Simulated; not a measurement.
# Hg3Sr3O6, a composed functional: a self-consistent calculation at fixed positions

Program: an electronic-structure code (development build), plane waves with its own PAW datasets. The cell is a known structure type with other elements put in, at an estimated volume, with no exact symmetry. It was generated, and needn't be a real material.

## Input

Lengths are in Å, energies in eV and positions fractional. Keys for the starting density, mixing and convergence are left out.

```yaml
crystal:
  lattice:
    - [3.81289619, 0.00794955, -0.01009474]
    - [-1.89956403, 3.29569923, 0.0010249]
    - [-0.05001299, -0.02301352, 18.79758132]
  atoms:
    - { symbol: Hg, position: [0.388636, 0.006233, 0.668266] }
    - { symbol: Hg, position: [0.001812, 0.375592, 0.335219] }
    - { symbol: Hg, position: [0.617628, 0.617276, 0.00416] }
    - { symbol: Sr, position: [0.36227, 0.006371, 0.168076] }
    - { symbol: Sr, position: [0.051506, 0.413434, 0.832689] }
    - { symbol: Sr, position: [0.647383, 0.621396, 0.503605] }
    - { symbol: O, position: [0.609476, 0.602115, 0.114542] }
    - { symbol: O, position: [0.381038, 0.043851, 0.765974] }
    - { symbol: O, position: [0.000155, 0.368529, 0.433586] }
    - { symbol: O, position: [0.600935, 0.610366, 0.903727] }
    - { symbol: O, position: [0.000476, 0.366235, 0.226432] }
    - { symbol: O, position: [0.347427, 0.98657, 0.561702] }
kpoints:
  mp_grid: { grid: [5, 6, 1], shift: [0.0, 0.0, 0.5] }
magnetization:
  spin_polarized: false
scf:
  occupations: { method: gaussian, width: 0.047 }
  lower_state_search: "off"
hamiltonian:
  pseudopotentials: { kind: paw }
  xc: { exchange: { rpw86: 0.19, b88: 0.81 }, correlation: vwn5 }
basis:
  ecutwfc: 420
```

## Result

- Free energy: -56161.5192 eV per cell, -4680.1266 eV per atom (its zero depends on the PAW datasets)
- Energy extrapolated to zero smearing: -56161.5192 eV per cell
- Valence electrons: 126
- k-points at the start of the run: 16
- Spin: not polarised

Electrons near each atom are the smooth valence density's integral over a sphere (radii in Å: Hg 1.40, Sr 1.40, O 0.95). The spheres may overlap, only waves up to 11 Å⁻¹ are summed, and the values aren't ionic charges.

| Atom | Electrons |
|---|---|
| Hg 1 | 19.01 |
| Hg 2 | 18.96 |
| Hg 3 | 18.86 |
| Sr 4 | 8.26 |
| Sr 5 | 8.15 |
| Sr 6 | 8.15 |
| O 7 | 5.67 |
| O 8 | 5.78 |
| O 9 | 5.77 |
| O 10 | 5.75 |
| O 11 | 5.67 |
| O 12 | 5.69 |

Long-wave Fourier components of the smooth valence density, as the integral over the cell of the density times exp(-iG·r), in electrons:

| h k l | d, Å | Re | Im |
|---|---|---|---|
| 0 0 1 | 18.797 | -0.25 | -0.84 |
| 0 0 2 | 9.399 | -0.58 | -1.61 |
| 0 0 3 | 6.266 | 15.8 | -1.52 |
| 0 0 4 | 4.699 | -0.13 | 1.61 |
| 0 0 5 | 3.760 | 0.99 | 3.40 |
| 1 0 0 | 3.307 | -12.6 | -2.55 |
| 0 1 0 | 3.300 | -13.7 | -2.34 |
| 1 -1 0 | 3.296 | -9.82 | -1.09 |
| 1 0 -1 | 3.261 | -25.7 | 38.2 |
| 1 0 1 | 3.254 | -4.65 | -9.64 |
| 0 1 -1 | 3.251 | -5.88 | -6.99 |
| 0 1 1 | 3.249 | -23.7 | 38.5 |
| 1 -1 -1 | 3.248 | 8.05 | 1.16 |
| 1 -1 1 | 3.244 | 46.2 | 0.18 |

This state isn't known to be the ground state.
